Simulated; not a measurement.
# O2RbNa, PBE: a self-consistent calculation at fixed positions

Program: an electronic-structure code (development build), plane waves with its own PAW datasets. The cell is disordered. It was generated, and needn't be a real material.

## Input

Lengths are in Å, energies in eV and positions fractional. Keys for the starting density, mixing and convergence are left out.

```yaml
crystal:
  lattice:
    - [4.111885, 0.587876, -0.144117]
    - [0.106801, 4.333223, -0.353988]
    - [-0.081861, -0.559655, 4.180793]
  atoms:
    - { symbol: O, position: [0.329046, 0.195862, 0.442825] }
    - { symbol: O, position: [0.24341, 0.368711, 0.819236] }
    - { symbol: Rb, position: [0.778203, 0.34428, 0.161312] }
    - { symbol: Na, position: [0.36263, 0.830078, 0.74929] }
kpoints:
  mp_grid: { grid: [5, 4, 5], shift: [0.5, 0.0, 0.5] }
magnetization:
  spin_polarized: false
scf:
  occupations: { method: fermi_dirac }
  lower_state_search: "off"
hamiltonian:
  pseudopotentials: { kind: paw }
  xc: pbe
basis:
  ecutwfc: 420
```

## Result

- Free energy: -5886.3903 eV per cell, -1471.5976 eV per atom (its zero depends on the PAW datasets)
- Energy extrapolated to zero smearing: -5886.3901 eV per cell
- Valence electrons: 30
- k-points at the start of the run: 51
- Spin: not polarised

Electrons near each atom are the smooth valence density's integral over a sphere (radii in Å: O 0.95, Rb 1.40, Na 1.40). The spheres may overlap, only waves up to 11 Å⁻¹ are summed, and the values aren't ionic charges.

| Atom | Electrons |
|---|---|
| O 1 | 5.52 |
| O 2 | 5.54 |
| Rb 3 | 7.59 |
| Na 4 | 8.44 |

Long-wave Fourier components of the smooth valence density, as its integral over the cell times exp(-iG·r), in electrons:

| h k l | d, Å | Re | Im |
|---|---|---|---|
| 0 1 0 | 4.196 | -1.56 | -7.30 |
| 0 0 1 | 4.119 | 0.33 | 5.36 |
| 1 0 0 | 4.094 | -6.08 | -9.85 |
| 0 1 -1 | 3.296 | 3.47 | -1.49 |
| 1 1 0 | 3.191 | -2.37 | -5.88 |
| 1 0 -1 | 2.960 | -8.61 | 7.83 |
| 1 0 1 | 2.850 | 13.2 | -0.21 |
| 1 1 -1 | 2.784 | 2.36 | 0.63 |
| 1 -1 0 | 2.725 | -4.07 | -0.35 |
| 0 1 1 | 2.678 | -10.5 | 2.37 |
| 1 -1 1 | 2.394 | -7.99 | 0.70 |
| 1 1 1 | 2.323 | 5.16 | -1.23 |
| 1 -1 -1 | 2.168 | 2.94 | 5.38 |
| 0 2 0 | 2.098 | -6.29 | 7.71 |

This state isn't known to be the ground state.
